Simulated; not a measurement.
# ZnCa2N2, r2SCANh: a self-consistent calculation at fixed positions

Program: an electronic-structure code (development build), plane waves with its own PAW datasets. The cell is strained, with displaced atoms. It was generated, and needn't be a real material.

## Input

Lengths are in Å, energies in eV and positions fractional. Keys for the starting density, mixing and convergence are left out.

```yaml
crystal:
  lattice:
    - [-0.014755, 3.675096, -0.007738]
    - [3.670766, -0.014755, -0.000269]
    - [1.82848, 1.843837, -6.432798]
  atoms:
    - { symbol: Zn, position: [0.952261, 0.985987, 0.018848] }
    - { symbol: Ca, position: [0.35821, 0.361255, 0.300347] }
    - { symbol: Ca, position: [0.601073, 0.660988, 0.668404] }
    - { symbol: "N", position: [0.125758, 0.17918, 0.690102] }
    - { symbol: "N", position: [0.843834, 0.841265, 0.266831] }
kpoints:
  mp_grid: { grid: [3, 3, 2], shift: [0, 0, 0] }
magnetization:
  spin_polarized: false
scf:
  occupations: { method: fermi_dirac }
hamiltonian:
  pseudopotentials: { kind: paw }
  xc: r2scanh
basis:
  ecutwfc: 500
```

## Result

The hybrid ran on the mesh above. Its free energy and density were then corrected to a 5×5×3 mesh, by adding the change that an r2SCAN run showed between the two meshes.

- Free energy: -7740.4474 eV per cell, -1548.0895 eV per atom (its zero depends on the PAW datasets)
- Valence electrons: 42
- k-points at the start of the run: 10
- Spin: not polarised

Electrons near each atom are the smooth valence density's integral over a sphere (radii in Å: Zn 1.40, Ca 1.40, N 1.02). The spheres may overlap, only waves up to 11 Å⁻¹ are summed, and the values aren't ionic charges.

| Atom | Electrons |
|---|---|
| Zn 1 | 12.30 |
| Ca 2 | 8.48 |
| Ca 3 | 8.44 |
| N 4 | 4.68 |
| N 5 | 5.03 |

Long-wave Fourier components of the smooth valence density, as the integral over the cell of the density times exp(-iG·r), in electrons:

| h k l | d, Å | Re | Im |
|---|---|---|---|
| 0 0 1 | 6.429 | 1.66 | -2.19 |
| 1 0 1 | 3.537 | 9.47 | 1.78 |
| 0 1 1 | 3.530 | 8.62 | -0.04 |
| 1 0 0 | 3.530 | 4.70 | 2.03 |
| 0 1 0 | 3.530 | 5.56 | 1.08 |
| 0 0 2 | 3.214 | -6.09 | -5.48 |
| 1 0 2 | 2.796 | 12.5 | 1.70 |
| 0 1 2 | 2.788 | 13.0 | -1.02 |
| 0 1 -1 | 2.788 | 11.9 | 1.19 |
| 1 0 -1 | 2.784 | 11.2 | 3.82 |
| 1 -1 0 | 2.608 | 22.9 | 4.46 |
| 1 1 1 | 2.587 | 22.5 | 4.50 |
| 1 -1 1 | 2.419 | 0.24 | -1.55 |
| 1 -1 -1 | 2.414 | 4.36 | 2.24 |

This state isn't known to be the ground state.
